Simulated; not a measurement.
# Pt3Ti3Si3, PBEsol with spin-orbit coupling: a self-consistent calculation at fixed positions

Program: an electronic-structure code (development build), plane waves with its own PAW datasets. The cell is a known structure type with other elements put in, then strained and with its atoms displaced. It was generated, and needn't be a real material.

## Input

Lengths are in Å, energies in eV and positions fractional. Keys for the starting density, mixing and convergence are left out.

```yaml
crystal:
  lattice:
    - [6.559101, -0.020959, 0.084405]
    - [-3.297701, 5.689506, -0.071614]
    - [0.047294, -0.01903, 3.682415]
  atoms:
    - { symbol: Pt, position: [0.246668, 0.024481, 0.503107] }
    - { symbol: Pt, position: [0.7699, 0.770276, 0.457652] }
    - { symbol: Pt, position: [0.017697, 0.295765, 0.523458] }
    - { symbol: Ti, position: [0.598255, 0.008533, 0.972003] }
    - { symbol: Ti, position: [0.400232, 0.413315, 0.053657] }
    - { symbol: Ti, position: [0.980515, 0.592433, 0.98701] }
    - { symbol: Si, position: [0.3125, 0.664282, 0.503443] }
    - { symbol: Si, position: [0.66446, 0.327464, 0.524848] }
    - { symbol: Si, position: [0.996386, 0.022699, 0.034212] }
kpoints:
  mp_grid: { grid: [3, 3, 5], shift: [0.5, 0.5, 0.0] }
magnetization:
  noncollinear: true
  spin_orbit: true
scf:
  occupations: { method: gaussian, width: 0.0233 }
hamiltonian:
  pseudopotentials: { kind: paw_fr }
  xc: pbesol
basis:
  ecutwfc: 420
```

## Result

- Free energy: -46547.2756 eV per cell, -5171.9195 eV per atom (its zero depends on the PAW datasets)
- Energy extrapolated to zero smearing: -46547.2750 eV per cell
- Valence electrons: 102
- k-points at the start of the run: 23
- Spin: spinor wavefunctions, with every site's spin moment under 0.01 μB

Electrons near each atom are the smooth valence density's integral over a sphere (radii in Å: Pt 1.40, Ti 1.40, Si 1.40). The spheres may overlap, only waves up to 11 Å⁻¹ are summed, and the values aren't ionic charges.

| Atom | Electrons |
|---|---|
| Pt 1 | 17.25 |
| Pt 2 | 17.26 |
| Pt 3 | 17.43 |
| Ti 4 | 10.88 |
| Ti 5 | 10.92 |
| Ti 6 | 10.94 |
| Si 7 | 3.87 |
| Si 8 | 3.78 |
| Si 9 | 4.26 |

Long-wave Fourier components of the smooth valence density, as the integral over the cell of the density times exp(-iG·r), in electrons:

| h k l | d, Å | Re | Im |
|---|---|---|---|
| 1 -1 0 | 5.694 | 8.81 | 0.04 |
| 0 1 0 | 5.679 | 5.80 | -2.56 |
| 1 0 0 | 5.664 | 11.4 | -0.78 |
| 0 0 1 | 3.681 | -14.6 | -1.96 |
| 1 -2 0 | 3.288 | -12.7 | -12.8 |
| 2 -1 0 | 3.279 | -15.0 | 3.61 |
| 1 1 0 | 3.270 | -23.5 | -3.87 |
| 1 -1 1 | 3.131 | -14.5 | -7.73 |
| 1 0 1 | 3.111 | -13.8 | 5.34 |
| 0 1 -1 | 3.104 | -14.9 | -0.46 |
| 0 1 1 | 3.075 | -8.67 | 3.42 |
| 1 0 -1 | 3.063 | -15.4 | 0.40 |
| 1 -1 -1 | 3.054 | -11.8 | 7.62 |
| 2 -2 0 | 2.847 | 2.06 | -5.10 |

This state isn't known to be the ground state.
